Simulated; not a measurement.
# Ti2O4, PBEsol with spin-orbit coupling: a self-consistent calculation at fixed positions

Program: an electronic-structure code (development build), plane waves with its own PAW datasets. The cell is strained, with displaced atoms. It was generated, and needn't be a real material.

## Input

Lengths are in Å, energies in eV and positions fractional. Keys for the starting density, mixing and convergence are left out.

```yaml
crystal:
  lattice:
    - [-2.14589875, 2.08808053, 4.98988236]
    - [1.71327118, -1.81064189, 4.70764784]
    - [2.0993061, 1.76404924, -4.87960707]
  atoms:
    - { symbol: Ti, position: [0.99611313, 0.00975692, 0.00020553], spin: 1, spin_axis: [0.37506, 0.31516, -0.87178] }
    - { symbol: Ti, position: [0.75999225, 0.24131848, 0.48947621], spin: 1, spin_axis: [0.37506, 0.31516, -0.87178] }
    - { symbol: O, position: [0.18511176, 0.17487298, 0.00548642] }
    - { symbol: O, position: [0.91783052, 0.44027692, 0.48791941] }
    - { symbol: O, position: [0.54936504, 0.05843219, 0.46234956] }
    - { symbol: O, position: [0.81629313, 0.84709002, 0.00495995] }
kpoints:
  mp_grid: { grid: [5, 5, 7], shift: [0.5, 0.5, 0.0] }
magnetization:
  noncollinear: true
  spin_orbit: true
scf:
  occupations: { method: gaussian, width: 0.0428 }
hamiltonian:
  pseudopotentials: { kind: paw_fr }
  xc: pbesol
basis:
  ecutwfc: 420
```

## Result

- Free energy: -7195.7648 eV per cell, -1199.2941 eV per atom (its zero depends on the PAW datasets)
- Energy extrapolated to zero smearing: -7195.7648 eV per cell
- Valence electrons: 48
- k-points at the start of the run: 175
- Spin: spinor wavefunctions, with every site's spin moment under 0.01 μB

Electrons near each atom are the smooth valence density's integral over a sphere (radii in Å: Ti 1.40, O 0.95). The spheres may overlap, only waves up to 11 Å⁻¹ are summed, and the values aren't ionic charges.

| Atom | Electrons |
|---|---|
| Ti 1 | 12.94 |
| Ti 2 | 12.41 |
| O 3 | 5.84 |
| O 4 | 5.85 |
| O 5 | 5.79 |
| O 6 | 5.87 |

Long-wave Fourier components of the smooth valence density, as its integral over the cell times exp(-iG·r), in electrons:

| h k l | d, Å | Re | Im |
|---|---|---|---|
| 1 1 -1 | 4.829 | 0.82 | 0.26 |
| 1 0 -1 | 3.648 | 10.9 | -12.5 |
| 1 0 0 | 3.644 | 12.3 | 12.3 |
| 0 1 -1 | 3.507 | 13.7 | 11.5 |
| 0 1 0 | 3.434 | 13.3 | -12.2 |
| 1 -1 0 | 2.732 | 0.00 | 1.06 |
| 0 0 1 | 2.676 | 0.14 | -1.93 |
| 2 1 -2 | 2.571 | -1.16 | -1.69 |
| 2 1 -1 | 2.539 | -2.86 | 1.77 |
| 2 0 -1 | 2.490 | 2.07 | -1.24 |
| 2 2 -2 | 2.414 | 7.94 | -0.96 |
| 1 2 -2 | 2.404 | -0.72 | 1.35 |
| 1 1 -2 | 2.365 | 3.08 | -0.11 |
| 1 2 -1 | 2.356 | -1.81 | -0.96 |

This state isn't known to be the ground state.
